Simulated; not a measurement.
# F4Be2Rb, PBE: a self-consistent calculation at fixed positions

Program: an electronic-structure code (development build), plane waves with its own PAW datasets. The cell is a crystal's, with a point defect. It was generated, and needn't be a real material.

## Input

Lengths are in Å, energies in eV and positions fractional. Keys for the starting density, mixing and convergence are left out.

```yaml
crystal:
  lattice:
    - [3.867495, 2.300016, 0.023398]
    - [3.887783, -2.273617, 0.007471]
    - [0.080018, -0.054171, -5.983199]
  atoms:
    - { symbol: F, position: [0.331355, 0.318507, 0.194046] }
    - { symbol: F, position: [0.587972, 0.890044, 0.471548] }
    - { symbol: Be, position: [0.702294, 0.60844, 0.601624] }
    - { symbol: F, position: [0.689485, 0.659199, 0.837941] }
    - { symbol: F, position: [0.030555, 0.371825, 0.520118] }
    - { symbol: Be, position: [0.333936, 0.303449, 0.444951] }
    - { symbol: Rb, position: [0.008289, 0.006325, 0.997319] }
kpoints:
  mp_grid: { grid: [5, 5, 3], shift: [0.0, 0.0, 0.0] }
magnetization:
  spin_polarized: false
scf:
  occupations: { method: fermi_dirac }
  lower_state_search: "off"
hamiltonian:
  pseudopotentials: { kind: paw }
  xc: pbe
basis:
  ecutwfc: 420
```

## Result

- Free energy: -6692.1362 eV per cell, -956.0195 eV per atom (its zero depends on the PAW datasets)
- Energy extrapolated to zero smearing: -6692.1079 eV per cell
- Valence electrons: 41
- k-points at the start of the run: 38
- Spin: not polarised

Electrons near each atom are the smooth valence density's integral over a sphere (radii in Å: F 0.96, Be 1.31, Rb 1.40). The spheres may overlap, only waves up to 11 Å⁻¹ are summed, and the values aren't ionic charges.

| Atom | Electrons |
|---|---|
| F 1 | 6.77 |
| F 2 | 6.88 |
| Be 3 | 7.47 |
| F 4 | 6.80 |
| F 5 | 6.95 |
| Be 6 | 6.03 |
| Rb 7 | 7.47 |

Long-wave Fourier components of the smooth valence density, as its integral over the cell times exp(-iG·r), in electrons:

| h k l | d, Å | Re | Im |
|---|---|---|---|
| 0 0 1 | 5.983 | -2.49 | -0.47 |
| 0 1 0 | 3.941 | -0.91 | -1.39 |
| 1 0 0 | 3.938 | 0.22 | 2.18 |
| 1 1 0 | 3.877 | -13.5 | -4.95 |
| 0 1 1 | 3.315 | -5.93 | -0.55 |
| 1 0 -1 | 3.299 | 11.5 | -3.48 |
| 1 0 1 | 3.280 | -6.88 | 1.43 |
| 1 1 1 | 3.268 | 21.5 | 3.61 |
| 0 1 -1 | 3.268 | 10.7 | 3.07 |
| 1 1 -1 | 3.240 | 3.19 | 1.90 |
| 0 0 2 | 2.992 | 8.46 | 1.84 |
| 0 1 2 | 2.401 | -2.29 | 2.12 |
| 1 0 -2 | 2.389 | 13.4 | 4.90 |
| 1 1 2 | 2.379 | 3.16 | -5.86 |

This state isn't known to be the ground state.
